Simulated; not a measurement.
# Cs2I6, PBE: a self-consistent calculation at fixed positions

Program: an electronic-structure code (development build), plane waves with its own PAW datasets. The cell is a crystal's, with a point defect. It was generated, and needn't be a real material.

## Input

Lengths are in Å, energies in eV and positions fractional. Keys for the starting density, mixing and convergence are left out.

```yaml
crystal:
  lattice:
    - [-4.517786, 4.342205, 4.731142]
    - [4.465809, -4.25026, 4.591161]
    - [4.491435, 4.22391, -4.641715]
  atoms:
    - { symbol: Cs, position: [0.765241, 0.251837, 0.499828] }
    - { symbol: Cs, position: [0.245614, 0.753571, 0.49961] }
    - { symbol: I, position: [0.79735, 0.799401, 0.594821] }
    - { symbol: I, position: [0.804114, 0.214078, 0.010053] }
    - { symbol: I, position: [0.210292, 0.200038, 0.410134] }
    - { symbol: I, position: [0.204034, 0.786907, 0.988354] }
    - { symbol: I, position: [0.640483, 0.651688, 0.001962] }
    - { symbol: I, position: [0.349857, 0.358219, 0.002687] }
kpoints:
  mp_grid: { grid: [3, 3, 3], shift: [0.0, 0.0, 0.0] }
magnetization:
  spin_polarized: false
scf:
  occupations: { method: fermi_dirac }
  lower_state_search: "off"
hamiltonian:
  pseudopotentials: { kind: paw }
  xc: pbe
basis:
  ecutwfc: 420
```

## Result

- Free energy: -56423.6034 eV per cell, -7052.9504 eV per atom (its zero depends on the PAW datasets)
- Energy extrapolated to zero smearing: -56423.4781 eV per cell
- Valence electrons: 120
- k-points at the start of the run: 14
- Spin: not polarised

Electrons near each atom are the smooth valence density's integral over a sphere (radii in Å: Cs 1.40, I 1.40). The spheres may overlap, only waves up to 11 Å⁻¹ are summed, and the values aren't ionic charges.

| Atom | Electrons |
|---|---|
| Cs 1 | 6.69 |
| Cs 2 | 6.69 |
| I 3 | 15.02 |
| I 4 | 15.03 |
| I 5 | 15.03 |
| I 6 | 15.02 |
| I 7 | 14.98 |
| I 8 | 14.98 |

Long-wave Fourier components of the smooth valence density, as its integral over the cell times exp(-iG·r), in electrons:

| h k l | d, Å | Re | Im |
|---|---|---|---|
| 1 0 -1 | 6.494 | -2.62 | -1.07 |
| 0 1 0 | 6.423 | -1.91 | 0.54 |
| 1 0 0 | 6.371 | 0.01 | -1.01 |
| 0 1 -1 | 6.244 | -1.29 | 0.36 |
| 1 -1 0 | 6.208 | 20.3 | 1.84 |
| 0 0 1 | 6.172 | 20.9 | 0.08 |
| 1 1 -1 | 4.660 | 35.7 | -0.60 |
| 1 -1 -1 | 4.478 | -8.60 | 2.65 |
| 1 -1 1 | 4.282 | -7.98 | 2.32 |
| 2 0 -1 | 3.768 | 6.18 | -0.69 |
| 1 1 0 | 3.732 | 6.20 | -0.67 |
| 1 1 -2 | 3.707 | 5.92 | -1.73 |
| 0 2 -1 | 3.688 | 5.16 | 0.68 |
| 2 -1 -1 | 3.685 | -22.1 | -0.97 |

This state isn't known to be the ground state.
